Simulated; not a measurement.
# SnB2O6Cd, PBE: a self-consistent calculation at fixed positions

Program: an electronic-structure code (development build), plane waves with its own PAW datasets. The cell is a known structure type with other elements put in, at an estimated volume, with no exact symmetry. It was generated, and needn't be a real material.

## Input

Lengths are in Å, energies in eV and positions fractional. Keys for the starting density, mixing and convergence are left out.

```yaml
crystal:
  lattice:
    - [2.3881502, 4.15099174, -0.02612947]
    - [-2.34437667, 4.12571902, -0.02878186]
    - [-2.35616337, 1.33329253, 4.94332076]
  atoms:
    - { symbol: Sn, position: [0.499018, 0.997285, 0.498939], spin: 0.1 }
    - { symbol: B, position: [0.267499, 0.458267, 0.814279], spin: 0.1 }
    - { symbol: B, position: [0.727873, 0.540447, 0.190524], spin: 0.1 }
    - { symbol: O, position: [0.527001, 0.236105, 0.737614], spin: 0.1 }
    - { symbol: O, position: [0.230412, 0.781143, 0.736781], spin: 0.1 }
    - { symbol: O, position: [0.974853, 0.495982, 0.735079], spin: 0.1 }
    - { symbol: O, position: [0.478825, 0.76, 0.266123], spin: 0.1 }
    - { symbol: O, position: [0.759445, 0.212448, 0.264186], spin: 0.1 }
    - { symbol: O, position: [0.025258, 0.497144, 0.263732], spin: 0.1 }
    - { symbol: Cd, position: [0.00438, 0.00276, 0.002806], spin: 0.1 }
kpoints:
  mp_grid: { grid: [5, 5, 4], shift: [0.5, 0.5, 0.0] }
magnetization:
  spin_polarized: true
scf:
  occupations: { method: fermi_dirac, width: 0.0468 }
hamiltonian:
  pseudopotentials: { kind: paw }
  xc: pbe
basis:
  ecutwfc: 420
total_charge: 1.0
```

## Result

- Free energy: -18005.1952 eV per cell, -1800.5195 eV per atom (its zero depends on the PAW datasets)
- Energy extrapolated to zero smearing: -18005.1753 eV per cell
- Valence electrons: 75
- k-points at the start of the run: 51
- Spin: collinear
- Total spin moment of the cell: about 0.9 μB

Electrons near each atom are the smooth valence density's integral over a sphere (radii in Å: Sn 1.40, B 1.15, O 0.95, Cd 1.40). The spheres may overlap, only waves up to 11 Å⁻¹ are summed, and the values aren't ionic charges. The spin moments are the program's own, from other spheres that don't overlap.

| Atom | Electrons | Spin moment, μB |
|---|---|---|
| Sn 1 | 12.27 | 0.00 |
| B 2 | 5.56 | 0.00 |
| B 3 | 5.54 | 0.00 |
| O 4 | 5.83 | 0.10 |
| O 5 | 5.87 | 0.10 |
| O 6 | 5.85 | 0.09 |
| O 7 | 5.89 | 0.07 |
| O 8 | 5.85 | 0.10 |
| O 9 | 5.84 | 0.08 |
| Cd 10 | 19.00 | 0.13 |

Long-wave Fourier components of the smooth valence density, as its integral over the cell times exp(-iG·r), in electrons:

| h k l | d, Å | Re | Im |
|---|---|---|---|
| 0 0 1 | 4.954 | 4.59 | -0.39 |
| 1 1 0 | 4.000 | 6.32 | -0.62 |
| 1 0 0 | 3.971 | 6.46 | -0.28 |
| 0 1 1 | 3.935 | 6.41 | -0.91 |
| 1 0 -1 | 3.616 | 14.4 | -0.60 |
| 1 1 1 | 3.595 | 14.1 | -0.41 |
| 0 1 0 | 3.594 | 14.1 | -0.27 |
| 1 1 -1 | 2.783 | 28.1 | -0.22 |
| 1 0 1 | 2.753 | 27.6 | -0.22 |
| 0 1 2 | 2.739 | 27.6 | -0.24 |
| 0 0 2 | 2.477 | -5.81 | -0.11 |
| 1 0 -2 | 2.418 | 4.13 | 0.22 |
| 0 1 -1 | 2.413 | 4.24 | -0.08 |
| 1 1 2 | 2.399 | 4.24 | -1.28 |

This state isn't known to be the ground state.
